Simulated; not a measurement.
# Sb4Ag2Tm2, r2SCAN: a self-consistent calculation at fixed positions

Program: an electronic-structure code (development build), plane waves with its own PAW datasets. The cell is a known structure type with other elements put in, at an estimated volume. It was generated, and needn't be a real material.

## Input

Lengths are in Å, energies in eV and positions fractional. Keys for the starting density, mixing and convergence are left out.

```yaml
crystal:
  lattice:
    - [4.23875933, 0.0, 0.0]
    - [0.0, 4.23875933, 0.0]
    - [0.0, 0.0, 10.41405492]
  atoms:
    - { symbol: Sb, position: [0.75, 0.25, 0.0] }
    - { symbol: Sb, position: [0.25, 0.75, 0.0] }
    - { symbol: Ag, position: [0.75, 0.25, 0.5] }
    - { symbol: Ag, position: [0.25, 0.75, 0.5] }
    - { symbol: Sb, position: [0.25, 0.25, 0.67363] }
    - { symbol: Sb, position: [0.75, 0.75, 0.32637] }
    - { symbol: Tm, position: [0.25, 0.25, 0.23788] }
    - { symbol: Tm, position: [0.75, 0.75, 0.76212] }
  symmetry: { detect: false, time_reversal: true }
kpoints:
  mp_grid: { grid: [4, 4, 2], shift: [0.5, 0.5, 0.5] }
magnetization:
  spin_polarized: false
scf:
  occupations: { method: fermi_dirac }
  lower_state_search: standard
hamiltonian:
  pseudopotentials: { kind: paw }
  xc: r2scan
basis:
  ecutwfc: 500
```

## Result

- Free energy: -67053.2822 eV per cell, -8381.6603 eV per atom (its zero depends on the PAW datasets)
- Valence electrons: 144
- Spin: not polarised

Electrons near each atom are the smooth valence density's integral over a sphere (radii in Å: Sb 1.40, Ag 1.40, Tm 1.40). The spheres may overlap, only waves up to 11 Å⁻¹ are summed, and the values aren't ionic charges.

| Atom | Electrons |
|---|---|
| Sb 1 | 13.16 |
| Sb 2 | 13.16 |
| Ag 3 | 18.19 |
| Ag 4 | 18.19 |
| Sb 5 | 13.30 |
| Sb 6 | 13.30 |
| Tm 7 | 20.87 |
| Tm 8 | 20.87 |

Long-wave Fourier components of the smooth valence density, as its integral over the cell times exp(-iG·r), in electrons:

| h k l | d, Å | Re | Im |
|---|---|---|---|
| 0 0 1 | 10.414 | -17.9 | 0.00 |
| 0 0 2 | 5.207 | 4.06 | 0.00 |
| 0 1 1 | 3.926 | -16.6 | 0.00 |
| 0 1 -1 | 3.926 | 16.6 | 0.00 |
| 1 0 1 | 3.926 | -16.6 | 0.00 |
| 1 0 -1 | 3.926 | 16.6 | 0.00 |
| 0 0 3 | 3.471 | 3.98 | 0.00 |
| 0 1 2 | 3.287 | -20.7 | 0.00 |
| 0 1 -2 | 3.287 | 20.7 | 0.00 |
| 1 0 2 | 3.287 | -20.7 | 0.00 |
| 1 0 -2 | 3.287 | 20.7 | 0.00 |
| 1 1 0 | 2.997 | -6.11 | 0.00 |
| 1 -1 0 | 2.997 | 6.11 | 0.00 |
| 1 1 1 | 2.880 | -1.78 | 0.00 |

This state isn't known to be the ground state.
